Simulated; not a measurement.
# Se6Al4, r2SCAN: a self-consistent calculation at fixed positions

Program: an electronic-structure code (development build), plane waves with its own PAW datasets. The cell is a known structure type with other elements put in, at an estimated volume, with no exact symmetry. It was generated, and needn't be a real material.

## Input

Lengths are in Å, energies in eV and positions fractional. Keys for the starting density, mixing and convergence are left out.

```yaml
crystal:
  lattice:
    - [-0.01131826, 6.69438489, -0.04694006]
    - [5.86753971, -3.35701366, 0.01098525]
    - [3.80858592, 0.0373584, -6.33180798]
  atoms:
    - { symbol: Se, position: [0.731255, 0.33433, 0.004513] }
    - { symbol: Se, position: [0.601355, 0.352903, 0.505239] }
    - { symbol: Se, position: [0.10317, 0.01192, 0.99426] }
    - { symbol: Se, position: [0.883381, 0.98028, 0.505464] }
    - { symbol: Se, position: [0.419989, 0.663002, 0.989092] }
    - { symbol: Se, position: [0.269098, 0.71102, 0.464325] }
    - { symbol: Al, position: [0.435411, 0.070389, 0.869261] }
    - { symbol: Al, position: [0.645626, 0.098662, 0.363582] }
    - { symbol: Al, position: [0.099965, 0.41046, 0.894763] }
    - { symbol: Al, position: [0.282903, 0.387594, 0.390469] }
kpoints:
  mp_grid: { grid: [3, 4, 3], shift: [0.0, 0.5, 0.0] }
magnetization:
  spin_polarized: false
scf:
  occupations: { method: fermi_dirac, width: 0.0233 }
  lower_state_search: "off"
hamiltonian:
  pseudopotentials: { kind: paw }
  xc: r2scan
basis:
  ecutwfc: 500
```

## Result

- Free energy: -35039.2702 eV per cell, -3503.9270 eV per atom (its zero depends on the PAW datasets)
- Energy extrapolated to zero smearing: -35039.2702 eV per cell
- Valence electrons: 108
- k-points at the start of the run: 18
- Spin: not polarised

Electrons near each atom are the smooth valence density's integral over a sphere (radii in Å: Se 1.40, Al 1.40). The spheres may overlap, only waves up to 11 Å⁻¹ are summed, and the values aren't ionic charges.

| Atom | Electrons |
|---|---|
| Se 1 | 15.30 |
| Se 2 | 15.24 |
| Se 3 | 15.21 |
| Se 4 | 15.19 |
| Se 5 | 15.19 |
| Se 6 | 15.16 |
| Al 7 | 2.44 |
| Al 8 | 2.53 |
| Al 9 | 2.14 |
| Al 10 | 2.05 |

Long-wave Fourier components of the smooth valence density, as the integral over the cell of the density times exp(-iG·r), in electrons:

| h k l | d, Å | Re | Im |
|---|---|---|---|
| 0 0 1 | 6.323 | 0.39 | -1.24 |
| 1 -1 0 | 5.594 | -2.11 | -1.20 |
| 0 1 1 | 5.579 | -0.67 | -3.63 |
| 1 0 0 | 5.543 | -6.69 | 0.51 |
| 0 1 0 | 5.017 | 2.11 | -0.30 |
| 1 0 1 | 4.963 | -0.90 | -5.65 |
| 1 -1 -1 | 4.920 | 0.05 | -5.12 |
| 1 -1 1 | 3.711 | 2.38 | 1.94 |
| 1 0 -1 | 3.663 | 1.91 | -5.47 |
| 0 1 2 | 3.663 | -4.57 | 0.11 |
| 1 -2 -1 | 3.379 | 2.45 | -40.3 |
| 1 1 1 | 3.370 | -0.09 | -34.8 |
| 2 -1 0 | 3.347 | 33.1 | 1.30 |
| 0 1 -1 | 3.205 | -3.82 | -4.89 |

This state isn't known to be the ground state.
